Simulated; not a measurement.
# O10Sr2CsTa3, a composed functional: a self-consistent calculation at fixed positions

Program: an electronic-structure code (development build), plane waves with its own PAW datasets. The cell is strained, with displaced atoms. It was generated, and needn't be a real material. It carries a charge of +1 e.

## Input

Lengths are in Å, energies in eV and positions fractional. Keys for the starting density, mixing and convergence are left out.

```yaml
crystal:
  lattice:
    - [4.03406641, -0.09863787, 0.03697888]
    - [-0.09863787, 3.91229025, -0.03524975]
    - [0.1473455, -0.14045565, 15.58119616]
  atoms:
    - { symbol: O, position: [0.01256794, 0.50844399, 0.26059394] }
    - { symbol: O, position: [0.51569742, 0.01966766, 0.25586098] }
    - { symbol: O, position: [0.98183253, 0.49215811, 0.74424528] }
    - { symbol: O, position: [0.4945128, 0.99160444, 0.74224118] }
    - { symbol: Sr, position: [0.50364992, 0.48855965, 0.14488689] }
    - { symbol: Sr, position: [0.48068428, 0.48011859, 0.85554928] }
    - { symbol: O, position: [0.98626627, 0.00117746, 0.39804814] }
    - { symbol: O, position: [0.01073668, 0.00247271, 0.60503344] }
    - { symbol: Cs, position: [0.5085812, 0.4898806, 0.50263029] }
    - { symbol: Ta, position: [0.99117871, 0.99895233, 0.28155481] }
    - { symbol: Ta, position: [0.00845948, 0.99851944, 0.71776461] }
    - { symbol: O, position: [0.01894342, 0.99861843, 0.12545114] }
    - { symbol: O, position: [0.98815575, 0.00362507, 0.87148712] }
    - { symbol: O, position: [0.99636652, 0.49706139, 0.00169024] }
    - { symbol: O, position: [0.49577832, 0.99371546, 0.00233217] }
    - { symbol: Ta, position: [0.98504349, 0.02394136, 0.00134727] }
kpoints:
  mp_grid: { grid: [5, 5, 2], shift: [0.5, 0.0, 0.0] }
magnetization:
  spin_polarized: false
scf:
  occupations: { method: fermi_dirac, width: 0.0122 }
  lower_state_search: "off"
hamiltonian:
  pseudopotentials: { kind: paw }
  xc: { exchange: { slater: 0.18, pbe: 0.82 }, correlation: vwn5 }
total_charge: 1
basis:
  ecutwfc: 420
```

## Result

- Free energy: -48438.3909 eV per cell, -3027.3994 eV per atom (its zero depends on the PAW datasets)
- Energy extrapolated to zero smearing: -48438.3876 eV per cell
- Valence electrons: 127
- k-points at the start of the run: 26
- Spin: not polarised

Electrons near each atom are the smooth valence density's integral over a sphere (radii in Å: O 0.95, Sr 1.40, Cs 1.40, Ta 1.40). The spheres may overlap, only waves up to 11 Å⁻¹ are summed, and the values aren't ionic charges.

| Atom | Electrons |
|---|---|
| O 1 | 5.79 |
| O 2 | 5.75 |
| O 3 | 5.78 |
| O 4 | 5.74 |
| Sr 5 | 8.02 |
| Sr 6 | 8.02 |
| O 7 | 5.65 |
| O 8 | 5.73 |
| Cs 9 | 6.67 |
| Ta 10 | 11.82 |
| Ta 11 | 11.95 |
| O 12 | 5.73 |
| O 13 | 5.69 |
| O 14 | 5.85 |
| O 15 | 5.77 |
| Ta 16 | 11.97 |

Long-wave Fourier components of the smooth valence density, as the integral over the cell of the density times exp(-iG·r), in electrons:

| h k l | d, Å | Re | Im |
|---|---|---|---|
| 0 0 1 | 15.577 | 20.3 | 0.04 |
| 0 0 2 | 7.789 | -15.0 | -0.65 |
| 0 0 3 | 5.192 | 11.6 | -0.65 |
| 1 0 0 | 4.030 | 28.8 | 0.83 |
| 1 0 1 | 3.918 | 2.04 | -0.03 |
| 0 1 0 | 3.908 | 28.5 | -3.03 |
| 0 0 4 | 3.894 | 24.8 | -1.39 |
| 1 0 -1 | 3.885 | -0.04 | -0.20 |
| 0 1 -1 | 3.806 | 1.07 | -1.58 |
| 0 1 1 | 3.775 | 1.05 | -1.48 |
| 1 0 2 | 3.606 | -6.51 | 0.96 |
| 1 0 -2 | 3.553 | -4.02 | 0.17 |
| 0 1 -2 | 3.518 | -5.64 | -0.27 |
| 0 1 2 | 3.469 | -4.74 | -1.38 |

This state isn't known to be the ground state.
